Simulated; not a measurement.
# Pr3H6, a composed functional: a self-consistent calculation at fixed positions

Program: an electronic-structure code (development build), plane waves with its own PAW datasets. The cell is a slab in vacuum. It was generated, and needn't be a real material.

## Input

Lengths are in Å, energies in eV and positions fractional. Keys for the starting density, mixing and convergence are left out.

```yaml
crystal:
  lattice:
    - [3.899361, 0.0, 0.0]
    - [-2.10344, 3.383605, 0.0]
    - [0.0, 0.0, 22.639965]
  atoms:
    - { symbol: Pr, position: [0.315924, 0.717862, 0.116991] }
    - { symbol: Pr, position: [0.645214, 0.385023, 0.255337] }
    - { symbol: Pr, position: [0.983136, 0.032223, 0.391144] }
    - { symbol: H, position: [0.306906, 0.714651, 0.016179] }
    - { symbol: H, position: [0.637441, 0.369156, 0.153879] }
    - { symbol: H, position: [0.977684, 0.035804, 0.288507] }
    - { symbol: H, position: [0.959253, 0.037703, 0.084499] }
    - { symbol: H, position: [0.303285, 0.693148, 0.220002] }
    - { symbol: H, position: [0.637586, 0.35978, 0.35481] }
kpoints:
  mp_grid: { grid: [5, 5, 1], shift: [0.5, 0.5, 0.0] }
magnetization:
  spin_polarized: false
scf:
  occupations: { method: fermi_dirac }
  lower_state_search: standard
hamiltonian:
  pseudopotentials: { kind: paw }
  xc: { exchange: r2scan, correlation: pbe }
basis:
  ecutwfc: 500
```

## Result

- Free energy: -20937.6080 eV per cell, -2326.4009 eV per atom (its zero depends on the PAW datasets)
- Energy extrapolated to zero smearing: -20937.1455 eV per cell
- Valence electrons: 45
- k-points at the start of the run: 13
- Spin: not polarised

Electrons near each atom are the smooth valence density's integral over a sphere (radii in Å: Pr 1.40, H 0.66). The spheres may overlap, only waves up to 11 Å⁻¹ are summed, and the values aren't ionic charges.

| Atom | Electrons |
|---|---|
| Pr 1 | 10.30 |
| Pr 2 | 10.36 |
| Pr 3 | 10.36 |
| H 4 | 0.56 |
| H 5 | 0.69 |
| H 6 | 0.69 |
| H 7 | 0.66 |
| H 8 | 0.69 |
| H 9 | 0.69 |

Long-wave Fourier components of the smooth valence density, as the integral over the cell of the density times exp(-iG·r), in electrons:

| h k l | d, Å | Re | Im |
|---|---|---|---|
| 0 0 1 | 22.640 | 0.98 | -33.5 |
| 0 0 2 | 11.320 | -9.35 | -0.20 |
| 0 0 3 | 7.547 | 0.86 | -7.88 |
| 0 0 4 | 5.660 | -8.83 | -0.52 |
| 0 0 5 | 4.528 | -0.22 | -1.42 |
| 0 0 6 | 3.773 | -12.6 | 1.70 |
| 1 -1 0 | 3.444 | 0.39 | -0.65 |
| 1 -1 1 | 3.405 | -11.9 | 2.21 |
| 1 -1 -1 | 3.405 | -6.02 | 2.56 |
| 0 1 0 | 3.384 | 0.26 | 0.79 |
| 0 1 1 | 3.346 | -6.44 | 8.23 |
| 0 1 -1 | 3.346 | -4.02 | 4.93 |
| 1 0 0 | 3.312 | -0.10 | -0.18 |
| 1 -1 2 | 3.295 | 3.44 | 18.3 |

This state isn't known to be the ground state. Spin polarisation was switched off, and a magnetic state may lie much lower.
